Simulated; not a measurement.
# Ba2Br2F2, PBE: a self-consistent calculation at fixed positions

Program: an electronic-structure code (development build), plane waves with its own PAW datasets. The cell is disordered. It was generated, and needn't be a real material.

## Input

Lengths are in Å, energies in eV and positions fractional. Keys for the starting density, mixing and convergence are left out.

```yaml
crystal:
  lattice:
    - [4.824728, -0.152791, 0.175881]
    - [-1.556758, 5.721729, -0.687764]
    - [0.62993, -0.179364, 6.0501]
  atoms:
    - { symbol: Ba, position: [0.246201, 0.192389, 0.850151] }
    - { symbol: Ba, position: [0.562161, 0.817211, 0.158464] }
    - { symbol: Br, position: [0.969558, 0.722274, 0.504419] }
    - { symbol: Br, position: [0.542796, 0.348395, 0.366055] }
    - { symbol: F, position: [0.836512, 0.382193, 0.661533] }
    - { symbol: F, position: [0.515042, 0.641301, 0.687347] }
kpoints:
  mp_grid: { grid: [4, 3, 3], shift: [0.5, 0.0, 0.0] }
magnetization:
  spin_polarized: false
scf:
  occupations: { method: fermi_dirac }
  lower_state_search: "off"
hamiltonian:
  pseudopotentials: { kind: paw }
  xc: pbe
basis:
  ecutwfc: 420
```

## Result

- Free energy: -19086.2294 eV per cell, -3181.0382 eV per atom (its zero depends on the PAW datasets)
- Energy extrapolated to zero smearing: -19086.2283 eV per cell
- Valence electrons: 48
- k-points at the start of the run: 18
- Spin: not polarised

Electrons near each atom are the smooth valence density's integral over a sphere (radii in Å: Ba 1.40, Br 1.40, F 0.96). The spheres may overlap, only waves up to 11 Å⁻¹ are summed, and the values aren't ionic charges.

| Atom | Electrons |
|---|---|
| Ba 1 | 7.31 |
| Ba 2 | 7.35 |
| Br 3 | 6.17 |
| Br 4 | 6.16 |
| F 5 | 6.67 |
| F 6 | 6.68 |

Long-wave Fourier components of the smooth valence density, as its integral over the cell times exp(-iG·r), in electrons:

| h k l | d, Å | Re | Im |
|---|---|---|---|
| 0 0 1 | 5.969 | -7.69 | 7.52 |
| 0 1 0 | 5.651 | -7.97 | 1.42 |
| 1 0 0 | 4.594 | -8.33 | 4.50 |
| 0 1 -1 | 4.414 | 4.20 | 4.02 |
| 1 -1 0 | 4.178 | 4.90 | -2.43 |
| 0 1 1 | 3.851 | 12.0 | -7.82 |
| 1 0 1 | 3.822 | -2.07 | -2.05 |
| 1 -1 1 | 3.772 | 2.96 | 9.07 |
| 1 0 -1 | 3.483 | -3.69 | -9.06 |
| 1 1 0 | 3.161 | -0.49 | -9.28 |
| 1 -1 -1 | 3.156 | 3.21 | 4.43 |
| 0 0 2 | 2.985 | -6.66 | -5.94 |
| 0 2 0 | 2.826 | -8.40 | 1.98 |
| 1 1 -1 | 2.805 | -14.0 | -2.72 |

This state isn't known to be the ground state.
